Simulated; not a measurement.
# O6Ti2Co2, PBEsol: a self-consistent calculation at fixed positions

Program: an electronic-structure code (development build), plane waves with its own PAW datasets. The cell is strained, with displaced atoms. It was generated, and needn't be a real material.

## Input

Lengths are in Å, energies in eV and positions fractional. Keys for the starting density, mixing and convergence are left out.

```yaml
crystal:
  lattice:
    - [2.301877, -4.443968, -0.042756]
    - [0.021887, 2.795698, -4.129426]
    - [5.384589, -0.007037, -0.033496]
  atoms:
    - { symbol: O, position: [0.809086, 0.78248, 0.730288] }
    - { symbol: O, position: [0.43152, 0.023765, 0.764155] }
    - { symbol: O, position: [0.20588, 0.47796, 0.74108] }
    - { symbol: O, position: [0.187675, 0.232312, 0.273486] }
    - { symbol: O, position: [0.488742, 0.89904, 0.250418] }
    - { symbol: O, position: [0.784893, 0.569308, 0.292463] }
    - { symbol: Ti, position: [0.696046, 0.863671, 0.462144] }
    - { symbol: Ti, position: [0.339356, 0.187117, 0.528117] }
    - { symbol: Co, position: [0.322523, 0.652985, 0.088457] }
    - { symbol: Co, position: [0.749183, 0.37683, 0.933258] }
kpoints:
  mp_grid: { grid: [5, 4, 4], shift: [0.0, 0.0, 0.5] }
magnetization:
  spin_polarized: false
scf:
  occupations: { method: fermi_dirac, width: 0.1194 }
  lower_state_search: "off"
hamiltonian:
  pseudopotentials: { kind: paw }
  xc: pbesol
basis:
  ecutwfc: 420
```

## Result

- Free energy: -18501.6291 eV per cell, -1850.1629 eV per atom (its zero depends on the PAW datasets)
- Energy extrapolated to zero smearing: -18501.4058 eV per cell
- Valence electrons: 94
- k-points at the start of the run: 40
- Spin: not polarised

Electrons near each atom are the smooth valence density's integral over a sphere (radii in Å: O 0.95, Ti 1.40, Co 1.39). The spheres may overlap, only waves up to 11 Å⁻¹ are summed, and the values aren't ionic charges.

| Atom | Electrons |
|---|---|
| O 1 | 5.71 |
| O 2 | 5.70 |
| O 3 | 5.74 |
| O 4 | 5.75 |
| O 5 | 5.85 |
| O 6 | 5.76 |
| Ti 7 | 12.41 |
| Ti 8 | 12.19 |
| Co 9 | 17.64 |
| Co 10 | 16.82 |

Long-wave Fourier components of the smooth valence density, as the integral over the cell of the density times exp(-iG·r), in electrons:

| h k l | d, Å | Re | Im |
|---|---|---|---|
| 0 0 1 | 4.554 | 4.94 | -2.06 |
| 1 0 1 | 4.149 | -6.30 | 4.13 |
| 0 1 0 | 4.147 | -8.01 | 3.94 |
| 1 -1 0 | 4.119 | -5.47 | 3.19 |
| 1 0 0 | 3.693 | -16.6 | -0.09 |
| 0 1 1 | 3.668 | -12.9 | 1.98 |
| 1 -1 1 | 3.633 | -13.6 | -0.58 |
| 0 1 -1 | 2.688 | -26.6 | 1.19 |
| 1 -1 -1 | 2.687 | -30.3 | 3.02 |
| 1 0 2 | 2.679 | -27.6 | 10.5 |
| 1 1 1 | 2.526 | 22.4 | -10.9 |
| 2 -1 1 | 2.502 | 18.1 | -11.5 |
| 1 -2 0 | 2.493 | 27.4 | 1.87 |
| 1 0 -1 | 2.325 | 5.83 | -2.52 |

This state isn't known to be the ground state. Spin polarisation was switched off, and a magnetic state may lie much lower.
